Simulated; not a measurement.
# TiLuAu2, PBE0: a self-consistent calculation at fixed positions

Program: an electronic-structure code (development build), plane waves with its own PAW datasets. The cell is a known structure type with other elements put in, then strained and with its atoms displaced. It was generated, and needn't be a real material.

## Input

Lengths are in Å, energies in eV and positions fractional. Keys for the starting density, mixing and convergence are left out.

```yaml
crystal:
  lattice:
    - [-0.001188, 3.178478, 3.193818]
    - [3.210814, -0.019752, 3.212382]
    - [3.18532, 3.171547, 0.005742]
  atoms:
    - { symbol: Ti, position: [0.530355, 0.483466, 0.487302], spin: 1.0 }
    - { symbol: Lu, position: [0.017687, 0.990961, 0.968634], spin: 0.0 }
    - { symbol: Au, position: [0.204083, 0.2862, 0.250936], spin: 0.0 }
    - { symbol: Au, position: [0.742334, 0.764985, 0.801015], spin: 0.0 }
kpoints:
  mp_grid: { grid: [5, 5, 5], shift: [0, 0, 0] }
magnetization:
  spin_polarized: true
scf:
  occupations: { method: fermi_dirac }
hamiltonian:
  pseudopotentials: { kind: paw }
  xc: pbe0
basis:
  ecutwfc: 420
```

## Result

- Free energy: -43527.9910 eV per cell, -10881.9978 eV per atom (its zero depends on the PAW datasets)
- Energy extrapolated to zero smearing: -43527.9830 eV per cell
- Valence electrons: 75
- k-points at the start of the run: 63
- Spin: collinear
- Total spin moment of the cell: about 1.9 μB

Electrons near each atom are the smooth valence density's integral over a sphere (radii in Å: Ti 1.40, Lu 1.40, Au 1.40). The spheres may overlap, only waves up to 11 Å⁻¹ are summed, and the values aren't ionic charges. The spin moments are the program's own, from other spheres that don't overlap.

| Atom | Electrons | Spin moment, μB |
|---|---|---|
| Ti 1 | 11.14 | 1.11 |
| Lu 2 | 23.38 | 0.06 |
| Au 3 | 18.30 | 0.07 |
| Au 4 | 18.32 | 0.06 |

Long-wave Fourier components of the smooth valence density, as its integral over the cell times exp(-iG·r), in electrons:

| h k l | d, Å | Re | Im |
|---|---|---|---|
| 0 1 0 | 3.713 | 8.97 | 0.49 |
| 1 0 0 | 3.685 | 14.0 | 0.04 |
| 1 1 1 | 3.683 | 4.87 | 3.67 |
| 0 0 1 | 3.674 | 14.6 | 2.37 |
| 1 1 0 | 3.200 | 0.74 | -1.83 |
| 0 1 1 | 3.199 | 1.47 | 13.9 |
| 1 0 1 | 3.185 | 1.61 | 0.56 |
| 1 2 1 | 2.271 | 35.4 | -1.94 |
| 1 -1 0 | 2.266 | 35.1 | 1.44 |
| 0 1 -1 | 2.262 | 36.0 | -1.79 |
| 1 0 -1 | 2.254 | 34.7 | -0.23 |
| 2 1 1 | 2.253 | 35.4 | -0.45 |
| 1 1 2 | 2.248 | 33.6 | 0.12 |
| 0 2 1 | 1.937 | 6.78 | 2.54 |

This state isn't known to be the ground state.
